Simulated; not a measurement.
# BaTiO3, a composed functional: a self-consistent calculation at fixed positions

Program: an electronic-structure code (development build), plane waves with its own PAW datasets. The cell matches entry 1559964 of the Crystallography Open Database, at 0.969 times its volume per atom.

## Input

Lengths are in Å, energies in eV and positions fractional. Keys for the starting density, mixing and convergence are left out.

```yaml
crystal:
  lattice:
    - [3.94912732, 0.0, 0.0]
    - [0.0, 3.94912732, 0.0]
    - [0.0, 0.0, 3.98134001]
  atoms:
    - { symbol: Ba, position: [0.0, 0.0, 0.0] }
    - { symbol: Ti, position: [0.5, 0.5, 0.522], spin: 1.0 }
    - { symbol: O, position: [0.5, 0.5, 0.979] }
    - { symbol: O, position: [0.5, 0.0, 0.488] }
    - { symbol: O, position: [0.0, 0.5, 0.488] }
kpoints:
  mp_grid: { grid: [3, 3, 3], shift: [0, 0, 0] }
magnetization:
  spin_polarized: true
scf:
  occupations: { method: cold, width: 0.0436 }
hamiltonian:
  pseudopotentials: { kind: paw }
  xc: { preset: r2scan0, exx: 0.131 }
basis:
  ecutwfc: 500
```

## Result

The hybrid ran on the mesh above. Its free energy and density were then corrected to a 5×5×5 mesh, by adding the change that an r2SCAN run showed between the two meshes.

- Free energy: -10182.5025 eV per cell, -2036.5005 eV per atom (its zero depends on the PAW datasets)
- Valence electrons: 40
- k-points at the start of the run: 6
- Spin: collinear, with every site's spin moment under 0.01 μB

Electrons near each atom are the smooth valence density's integral over a sphere (radii in Å: Ba 1.40, Ti 1.40, O 0.95). The spheres may overlap, only waves up to 11 Å⁻¹ are summed, and the values aren't ionic charges.

| Atom | Electrons |
|---|---|
| Ba 1 | 7.45 |
| Ti 2 | 11.92 |
| O 3 | 5.80 |
| O 4 | 5.78 |
| O 5 | 5.78 |

Long-wave Fourier components of the smooth valence density, as its integral over the cell times exp(-iG·r), in electrons:

| h k l | d, Å | Re | Im |
|---|---|---|---|
| 0 0 1 | 3.981 | -8.46 | 1.11 |
| 0 1 0 | 3.949 | -8.48 | 0.00 |
| 1 0 0 | 3.949 | -8.48 | 0.00 |
| 0 1 1 | 2.804 | 5.34 | -1.53 |
| 0 1 -1 | 2.804 | 5.34 | 1.53 |
| 1 0 1 | 2.804 | 5.34 | -1.53 |
| 1 0 -1 | 2.804 | 5.34 | 1.53 |
| 1 1 0 | 2.792 | 5.32 | 0.00 |
| 1 -1 0 | 2.792 | 5.32 | 0.00 |
| 1 1 1 | 2.286 | 7.04 | 1.82 |
| 1 1 -1 | 2.286 | 7.04 | -1.82 |
| 1 -1 1 | 2.286 | 7.04 | 1.82 |
| 1 -1 -1 | 2.286 | 7.04 | -1.82 |
| 0 0 2 | 1.991 | 14.4 | 0.47 |

This state isn't known to be the ground state. A hybrid can settle in a wrong state on a partly filled d or f shell, so these values are doubtful.
